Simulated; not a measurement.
# Ga4Te8H4, r2SCAN: a self-consistent calculation at fixed positions

Program: an electronic-structure code (development build), plane waves with its own PAW datasets. The cell is a known structure type with other elements put in, at an estimated volume. It was generated, and needn't be a real material.

## Input

Lengths are in Å, energies in eV and positions fractional. Keys for the starting density, mixing and convergence are left out.

```yaml
crystal:
  lattice:
    - [12.997868, 0.0, 0.0]
    - [0.0, 3.948021, 0.0]
    - [0.0, 0.0, 6.005044]
  atoms:
    - { symbol: Ga, position: [0.3556, 0.25, 0.55083] }
    - { symbol: Ga, position: [0.1444, 0.75, 0.05083] }
    - { symbol: Ga, position: [0.8556, 0.25, 0.94917] }
    - { symbol: Ga, position: [0.6444, 0.75, 0.44917] }
    - { symbol: Te, position: [0.1927, 0.25, 0.3001] }
    - { symbol: Te, position: [0.3073, 0.75, 0.8001] }
    - { symbol: Te, position: [0.6927, 0.25, 0.1999] }
    - { symbol: Te, position: [0.8073, 0.75, 0.6999] }
    - { symbol: Te, position: [0.4437, 0.75, 0.3056] }
    - { symbol: Te, position: [0.0563, 0.25, 0.8056] }
    - { symbol: Te, position: [0.9437, 0.75, 0.1944] }
    - { symbol: Te, position: [0.5563, 0.25, 0.6944] }
    - { symbol: H, position: [0.423767, 0.75, 0.09535] }
    - { symbol: H, position: [0.076233, 0.25, 0.59535] }
    - { symbol: H, position: [0.923767, 0.75, 0.40465] }
    - { symbol: H, position: [0.576233, 0.25, 0.90465] }
kpoints:
  mp_grid: { grid: [2, 5, 3], shift: [0.5, 0.0, 0.5] }
magnetization:
  spin_polarized: false
scf:
  occupations: { method: fermi_dirac, width: 0.0128 }
  lower_state_search: "off"
hamiltonian:
  pseudopotentials: { kind: paw }
  xc: r2scan
basis:
  ecutwfc: 500
```

## Result

- Free energy: -71169.2710 eV per cell, -4448.0794 eV per atom (its zero depends on the PAW datasets)
- Energy extrapolated to zero smearing: -71169.2710 eV per cell
- Valence electrons: 184
- k-points at the start of the run: 6
- Spin: not polarised

Electrons near each atom are the smooth valence density's integral over a sphere (radii in Å: Ga 1.40, Te 1.40, H 0.66). The spheres may overlap, only waves up to 11 Å⁻¹ are summed, and the values aren't ionic charges.

| Atom | Electrons |
|---|---|
| Ga 1 | 12.27 |
| Ga 2 | 12.27 |
| Ga 3 | 12.27 |
| Ga 4 | 12.27 |
| Te 5 | 14.38 |
| Te 6 | 14.38 |
| Te 7 | 14.38 |
| Te 8 | 14.38 |
| Te 9 | 14.74 |
| Te 10 | 14.74 |
| Te 11 | 14.74 |
| Te 12 | 14.74 |
| H 13 | 1.02 |
| H 14 | 1.02 |
| H 15 | 1.02 |
| H 16 | 1.02 |

Long-wave Fourier components of the smooth valence density, as its integral over the cell times exp(-iG·r), in electrons:

| h k l | d, Å | Re | Im |
|---|---|---|---|
| 2 0 0 | 6.499 | -9.02 | 0.00 |
| 1 0 1 | 5.451 | 35.3 | 0.00 |
| 1 0 -1 | 5.451 | 35.3 | 0.00 |
| 2 0 1 | 4.410 | -12.5 | 0.00 |
| 2 0 -1 | 4.410 | 12.5 | 0.00 |
| 3 0 1 | 3.514 | -15.4 | 0.00 |
| 3 0 -1 | 3.514 | -15.4 | 0.00 |
| 2 1 0 | 3.374 | -19.3 | 0.00 |
| 2 -1 0 | 3.374 | 19.3 | 0.00 |
| 0 1 1 | 3.299 | 12.9 | 0.00 |
| 0 1 -1 | 3.299 | -12.9 | 0.00 |
| 4 0 0 | 3.249 | -22.8 | 0.00 |
| 1 1 1 | 3.197 | 35.9 | 0.00 |
| 1 1 -1 | 3.197 | 35.9 | 0.00 |

This state isn't known to be the ground state.
